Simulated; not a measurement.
# Cr2W2O8, PBE +U: a self-consistent calculation at fixed positions

Program: an electronic-structure code (development build), plane waves with its own PAW datasets. The cell is a known structure type with other elements put in, at an estimated volume. It was generated, and needn't be a real material.

## Input

Lengths are in Å, energies in eV and positions fractional. Keys for the starting density, mixing and convergence are left out.

```yaml
crystal:
  lattice:
    - [4.56250226, 0.0, 0.0]
    - [0.5262183, 5.651024, 0.0]
    - [-0.12388915, -0.10111571, 4.79388634]
  atoms:
    - { symbol: Cr, position: [0.4977, 0.6621, 0.2458], spin: 3.0 }
    - { symbol: Cr, position: [0.5023, 0.3379, 0.7542], spin: -3.0 }
    - { symbol: W, position: [0.01607, 0.1769, 0.25208], spin: 1.0 }
    - { symbol: W, position: [0.98393, 0.8231, 0.74792], spin: -1.0 }
    - { symbol: O, position: [0.2526, 0.358, 0.4232] }
    - { symbol: O, position: [0.7474, 0.642, 0.5768] }
    - { symbol: O, position: [0.2178, 0.888, 0.4306] }
    - { symbol: O, position: [0.7822, 0.112, 0.5694] }
    - { symbol: O, position: [0.7388, 0.387, 0.0941] }
    - { symbol: O, position: [0.2612, 0.613, 0.9059] }
    - { symbol: O, position: [0.7763, 0.904, 0.0613] }
    - { symbol: O, position: [0.2237, 0.096, 0.9387] }
kpoints:
  mp_grid: { grid: [4, 3, 4], shift: [0.0, 0.0, 0.0] }
magnetization:
  spin_polarized: true
scf:
  occupations: { method: tetrahedron }
hamiltonian:
  pseudopotentials: { kind: paw }
  xc: pbe
  hubbard:
    projectors: atomic
    sites: [{ species: Cr, l: d, u: 6.52, j: 0.72 }]
basis:
  ecutwfc: 420
```

## Result

- Free energy: -32060.3946 eV per cell, -2671.6995 eV per atom (its zero depends on the PAW datasets)
- Valence electrons: 104
- k-points at the start of the run: 26
- Spin: collinear
- Total spin moment of the cell: about 0.0 μB

Electrons near each atom are the smooth valence density's integral over a sphere (radii in Å: Cr 1.40, W 1.40, O 0.95). The spheres may overlap, only waves up to 11 Å⁻¹ are summed, and the values aren't ionic charges. The spin moments are the program's own, from other spheres that don't overlap.

| Atom | Electrons | Spin moment, μB |
|---|---|---|
| Cr 1 | 13.94 | 2.90 |
| Cr 2 | 13.94 | -2.90 |
| W 3 | 14.01 | -0.01 |
| W 4 | 14.01 | 0.01 |
| O 5 | 5.91 | 0.01 |
| O 6 | 5.91 | -0.01 |
| O 7 | 5.89 | -0.01 |
| O 8 | 5.89 | 0.01 |
| O 9 | 5.90 | 0.00 |
| O 10 | 5.90 | 0.00 |
| O 11 | 5.84 | -0.02 |
| O 12 | 5.84 | 0.02 |

Long-wave Fourier components of the smooth valence density, as its integral over the cell times exp(-iG·r), in electrons:

| h k l | d, Å | Re | Im |
|---|---|---|---|
| 0 1 0 | 5.650 | -0.60 | 0.00 |
| 0 0 1 | 4.794 | -0.02 | 0.00 |
| 1 0 0 | 4.542 | 0.07 | 0.00 |
| 1 1 0 | 3.711 | 20.3 | 0.00 |
| 0 1 -1 | 3.694 | -0.36 | 0.00 |
| 0 1 1 | 3.618 | -0.39 | 0.00 |
| 1 -1 0 | 3.390 | 22.7 | 0.00 |
| 1 0 -1 | 3.337 | 0.03 | 0.00 |
| 1 0 1 | 3.259 | -2.81 | 0.00 |
| 1 1 -1 | 2.983 | 30.8 | 0.00 |
| 1 1 1 | 2.888 | -26.8 | 0.00 |
| 0 2 0 | 2.825 | -12.3 | 0.00 |
| 1 -1 -1 | 2.775 | -24.9 | 0.00 |
| 1 -1 1 | 2.761 | 23.2 | 0.00 |

This state isn't known to be the ground state.
